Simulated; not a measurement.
# LaO6S3, a composed functional: a self-consistent calculation at fixed positions

Program: an electronic-structure code (development build), plane waves with its own PAW datasets. The cell is a known structure type with other elements put in, at an estimated volume. It was generated, and needn't be a real material.

## Input

Lengths are in Å, energies in eV and positions fractional. Keys for the starting density, mixing and convergence are left out.

```yaml
crystal:
  lattice:
    - [5.979825, 3.452453, 1.536957]
    - [-5.979825, 3.452453, 1.536957]
    - [0.0, -6.904906, 1.536957]
  atoms:
    - { symbol: La, position: [0.2723, 0.2723, 0.2723] }
    - { symbol: O, position: [0.5591, 0.15312, 0.15308] }
    - { symbol: O, position: [0.15308, 0.5591, 0.15312] }
    - { symbol: O, position: [0.15312, 0.15308, 0.5591] }
    - { symbol: O, position: [0.6049, 0.86067, 0.86063] }
    - { symbol: O, position: [0.86063, 0.6049, 0.86067] }
    - { symbol: O, position: [0.86067, 0.86063, 0.6049] }
    - { symbol: S, position: [0.4255, 0.88584, 0.88586] }
    - { symbol: S, position: [0.88586, 0.4255, 0.88584] }
    - { symbol: S, position: [0.88584, 0.88586, 0.4255] }
kpoints:
  mp_grid: { grid: [3, 3, 3], shift: [0, 0, 0] }
magnetization:
  spin_polarized: false
scf:
  occupations: { method: cold, width: 0.0114 }
hamiltonian:
  pseudopotentials: { kind: paw }
  xc: { exchange: pbe, correlation: pbe, exx: { coeff: 0.225 } }
basis:
  ecutwfc: 420
```

## Result

The hybrid ran on the mesh above. Its free energy and density were then corrected to a 4×4×4 mesh, by adding the change that a PBE run showed between the two meshes.

- Free energy: -12359.5136 eV per cell, -1235.9514 eV per atom (its zero depends on the PAW datasets)
- Valence electrons: 65
- k-points at the start of the run: 6
- Spin: not polarised

Electrons near each atom are the smooth valence density's integral over a sphere (radii in Å: La 1.40, O 0.95, S 1.32). The spheres may overlap, only waves up to 11 Å⁻¹ are summed, and the values aren't ionic charges.

| Atom | Electrons |
|---|---|
| La 1 | 7.86 |
| O 2 | 6.05 |
| O 3 | 6.05 |
| O 4 | 6.05 |
| O 5 | 6.00 |
| O 6 | 6.00 |
| O 7 | 6.00 |
| S 8 | 8.32 |
| S 9 | 8.32 |
| S 10 | 8.32 |

Long-wave Fourier components of the smooth valence density, as its integral over the cell times exp(-iG·r), in electrons:

| h k l | d, Å | Re | Im |
|---|---|---|---|
| 1 0 -1 | 5.980 | 4.80 | 0.00 |
| 1 -1 0 | 5.980 | 4.80 | 0.00 |
| 0 1 -1 | 5.980 | 4.80 | 0.00 |
| 0 0 1 | 4.212 | 4.98 | 1.97 |
| 0 1 0 | 4.212 | 4.98 | 1.97 |
| 1 0 0 | 4.212 | 4.98 | 1.97 |
| 2 -1 -1 | 3.453 | -9.50 | -2.74 |
| 1 -2 1 | 3.453 | -9.50 | 2.74 |
| 1 1 -2 | 3.453 | -9.50 | 2.74 |
| 1 -1 1 | 3.444 | -20.4 | 0.80 |
| 1 -1 -1 | 3.444 | -20.4 | -0.80 |
| 1 1 -1 | 3.444 | -20.4 | 0.80 |
| 2 0 -2 | 2.990 | 14.0 | 0.01 |
| 2 -2 0 | 2.990 | 14.0 | -0.01 |

This state isn't known to be the ground state.
